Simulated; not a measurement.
# Na2S4Sb2, PBE: a self-consistent calculation at fixed positions

Program: an electronic-structure code (development build), plane waves with its own PAW datasets. The cell is disordered. It was generated, and needn't be a real material.

## Input

Lengths are in Å, energies in eV and positions fractional. Keys for the starting density, mixing and convergence are left out.

```yaml
crystal:
  lattice:
    - [5.715814, 0.433161, 1.242314]
    - [-0.037662, 6.01513, 0.252801]
    - [-4.021265, -0.150209, 5.4625]
  atoms:
    - { symbol: Na, position: [0.725231, 0.086638, 0.471289] }
    - { symbol: Na, position: [0.563585, 0.525254, 0.082242] }
    - { symbol: S, position: [0.26052, 0.223487, 0.723435] }
    - { symbol: S, position: [0.658716, 0.998026, 0.007263] }
    - { symbol: Sb, position: [0.721202, 0.586228, 0.668983] }
    - { symbol: Sb, position: [0.202622, 0.441426, 0.335653] }
    - { symbol: S, position: [0.142607, 0.92147, 0.317796] }
    - { symbol: S, position: [0.000205, 0.202223, 0.950936] }
kpoints:
  mp_grid: { grid: [4, 3, 3], shift: [0.0, 0.5, 0.5] }
magnetization:
  spin_polarized: false
scf:
  occupations: { method: fermi_dirac }
  lower_state_search: "off"
hamiltonian:
  pseudopotentials: { kind: paw }
  xc: pbe
basis:
  ecutwfc: 420
```

## Result

- Free energy: -19549.3059 eV per cell, -2443.6632 eV per atom (its zero depends on the PAW datasets)
- Energy extrapolated to zero smearing: -19549.2388 eV per cell
- Valence electrons: 72
- k-points at the start of the run: 19
- Spin: not polarised

Electrons near each atom are the smooth valence density's integral over a sphere (radii in Å: Na 1.40, S 1.32, Sb 1.40). The spheres may overlap, only waves up to 11 Å⁻¹ are summed, and the values aren't ionic charges.

| Atom | Electrons |
|---|---|
| Na 1 | 8.20 |
| Na 2 | 8.18 |
| S 3 | 5.05 |
| S 4 | 5.02 |
| Sb 5 | 12.88 |
| Sb 6 | 12.88 |
| S 7 | 5.04 |
| S 8 | 5.02 |

Long-wave Fourier components of the smooth valence density, as the integral over the cell of the density times exp(-iG·r), in electrons:

| h k l | d, Å | Re | Im |
|---|---|---|---|
| 0 0 1 | 6.184 | -7.11 | -3.58 |
| 0 1 0 | 5.995 | -12.4 | -7.91 |
| 1 0 0 | 5.331 | -2.40 | 6.80 |
| 1 0 -1 | 5.242 | 11.0 | 3.90 |
| 0 1 1 | 4.419 | -0.75 | 0.88 |
| 0 1 -1 | 4.198 | 2.61 | -0.22 |
| 1 1 0 | 4.176 | -2.81 | -1.12 |
| 1 1 -1 | 4.039 | -9.69 | -1.41 |
| 1 -1 -1 | 3.860 | -7.53 | -6.70 |
| 1 -1 0 | 3.815 | 13.3 | 8.29 |
| 1 0 1 | 3.405 | -17.5 | -1.71 |
| 1 0 -2 | 3.335 | -21.8 | 1.76 |
| 0 0 2 | 3.092 | 1.15 | -0.66 |
| 1 1 1 | 3.076 | 18.4 | -14.1 |

This state isn't known to be the ground state.
